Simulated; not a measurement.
# Lu7Sb2Pd2, r2SCAN: a self-consistent calculation at fixed positions

Program: an electronic-structure code (development build), plane waves with its own PAW datasets. The cell is a known structure type with other elements put in, at an estimated volume. It was generated, and needn't be a real material.

## Input

Lengths are in Å, energies in eV and positions fractional. Keys for the starting density, mixing and convergence are left out.

```yaml
crystal:
  lattice:
    - [-1.908952, 7.465558, 4.643636]
    - [3.817903, 0.0, 0.0]
    - [1.908952, 7.465558, -4.643636]
  atoms:
    - { symbol: Lu, position: [0.0008, 0.0008, 0.9992] }
    - { symbol: Sb, position: [0.2673, 0.7673, 0.7327] }
    - { symbol: Lu, position: [0.9094, 0.2657, 0.378] }
    - { symbol: Lu, position: [0.622, 0.2657, 0.0906] }
    - { symbol: Pd, position: [0.696, 0.9325, 0.831] }
    - { symbol: Pd, position: [0.169, 0.9325, 0.304] }
    - { symbol: Lu, position: [0.3102, 0.6267, 0.0568] }
    - { symbol: Lu, position: [0.9432, 0.6267, 0.6898] }
    - { symbol: Lu, position: [0.2868, 0.4172, 0.4524] }
    - { symbol: Lu, position: [0.5476, 0.4172, 0.7132] }
    - { symbol: Sb, position: [0.6611, 0.6611, 0.3389] }
kpoints:
  mp_grid: { grid: [3, 5, 3], shift: [0.0, 0.0, 0.0] }
magnetization:
  spin_polarized: false
scf:
  occupations: { method: gaussian, width: 0.2758 }
  lower_state_search: "off"
hamiltonian:
  pseudopotentials: { kind: paw }
  xc: r2scan
basis:
  ecutwfc: 500
```

## Result

- Free energy: -130184.1312 eV per cell, -11834.9210 eV per atom (its zero depends on the PAW datasets)
- Energy extrapolated to zero smearing: -130183.9530 eV per cell
- Valence electrons: 241
- k-points at the start of the run: 16
- Spin: not polarised

Electrons near each atom are the smooth valence density's integral over a sphere (radii in Å: Lu 1.40, Sb 1.40, Pd 1.40). The spheres may overlap, only waves up to 11 Å⁻¹ are summed, and the values aren't ionic charges.

| Atom | Electrons |
|---|---|
| Lu 1 | 22.78 |
| Sb 2 | 13.41 |
| Lu 3 | 22.87 |
| Lu 4 | 22.87 |
| Pd 5 | 17.55 |
| Pd 6 | 17.55 |
| Lu 7 | 22.94 |
| Lu 8 | 22.94 |
| Lu 9 | 22.93 |
| Lu 10 | 22.93 |
| Sb 11 | 13.41 |

Long-wave Fourier components of the smooth valence density, as its integral over the cell times exp(-iG·r), in electrons:

| h k l | d, Å | Re | Im |
|---|---|---|---|
| 0 0 1 | 7.886 | 5.64 | 1.55 |
| 1 0 0 | 7.886 | 5.64 | -1.55 |
| 1 0 1 | 7.466 | -27.6 | 0.00 |
| 1 0 -1 | 4.644 | 3.20 | 16.6 |
| 1 0 2 | 4.387 | 3.01 | -1.83 |
| 2 0 1 | 4.387 | 3.01 | 1.83 |
| 0 0 2 | 3.943 | -5.69 | 5.96 |
| 2 0 0 | 3.943 | -5.69 | -5.96 |
| 2 0 2 | 3.733 | -10.3 | 0.00 |
| 0 1 1 | 3.699 | 8.25 | 0.00 |
| 1 -1 0 | 3.699 | 8.25 | 0.00 |
| 0 1 0 | 3.531 | -24.0 | 0.27 |
| 1 -1 -1 | 3.531 | -24.0 | 0.27 |
| 0 1 2 | 3.192 | 11.3 | 0.32 |

This state isn't known to be the ground state.
